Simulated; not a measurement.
# Be4Cu4, PBEsol: a self-consistent calculation at fixed positions

Program: an electronic-structure code (development build), plane waves with its own PAW datasets. The cell is strained, with displaced atoms. It was generated, and needn't be a real material.

## Input

Lengths are in Å, energies in eV and positions fractional. Keys for the starting density, mixing and convergence are left out.

```yaml
crystal:
  lattice:
    - [2.771744, 0.024752, -2.77019]
    - [0.049157, 5.381997, -0.000348]
    - [2.711122, 0.024404, 2.709567]
  atoms:
    - { symbol: Be, position: [0.025929, 0.012192, 0.998516] }
    - { symbol: Be, position: [0.996326, 0.494849, 0.998526] }
    - { symbol: Be, position: [0.505762, 0.992438, 0.516445] }
    - { symbol: Be, position: [0.508063, 0.494276, 0.527003] }
    - { symbol: Cu, position: [0.010009, 0.251963, 0.498601] }
    - { symbol: Cu, position: [0.999232, 0.750718, 0.497461] }
    - { symbol: Cu, position: [0.493726, 0.250691, 0.008797] }
    - { symbol: Cu, position: [0.492742, 0.742168, 0.007751] }
kpoints:
  mp_grid: { grid: [5, 4, 5], shift: [0.0, 0.5, 0.5] }
magnetization:
  spin_polarized: false
scf:
  occupations: { method: gaussian, width: 0.2358 }
  lower_state_search: "off"
hamiltonian:
  pseudopotentials: { kind: paw }
  xc: pbesol
basis:
  ecutwfc: 420
```

## Result

- Free energy: -26717.2973 eV per cell, -3339.6622 eV per atom (its zero depends on the PAW datasets)
- Energy extrapolated to zero smearing: -26717.2742 eV per cell
- Valence electrons: 84
- k-points at the start of the run: 50
- Spin: not polarised

Electrons near each atom are the smooth valence density's integral over a sphere (radii in Å: Be 1.31, Cu 1.40). The spheres may overlap, only waves up to 11 Å⁻¹ are summed, and the values aren't ionic charges.

| Atom | Electrons |
|---|---|
| Be 1 | 2.11 |
| Be 2 | 2.12 |
| Be 3 | 2.09 |
| Be 4 | 2.13 |
| Cu 5 | 18.96 |
| Cu 6 | 18.90 |
| Cu 7 | 18.97 |
| Cu 8 | 18.92 |

Long-wave Fourier components of the smooth valence density, as the integral over the cell of the density times exp(-iG·r), in electrons:

| h k l | d, Å | Re | Im |
|---|---|---|---|
| 0 1 0 | 5.381 | -1.07 | -0.16 |
| 1 0 0 | 3.918 | -0.01 | -2.37 |
| 0 0 1 | 3.833 | -0.02 | -1.77 |
| 1 1 0 | 3.187 | -0.26 | -0.14 |
| 1 -1 0 | 3.148 | 1.60 | -0.06 |
| 0 1 1 | 3.141 | -0.68 | -0.11 |
| 0 1 -1 | 3.103 | -0.69 | -0.09 |
| 1 0 1 | 2.741 | -53.9 | 0.47 |
| 1 0 -1 | 2.739 | -53.8 | -1.47 |
| 0 2 0 | 2.691 | -53.4 | -0.73 |
| 1 1 1 | 2.460 | 1.95 | -0.08 |
| 1 -1 -1 | 2.441 | 0.01 | 0.03 |
| 1 1 -1 | 2.441 | 1.56 | -0.08 |
| 1 -1 1 | 2.425 | -0.34 | -0.01 |

This state isn't known to be the ground state.
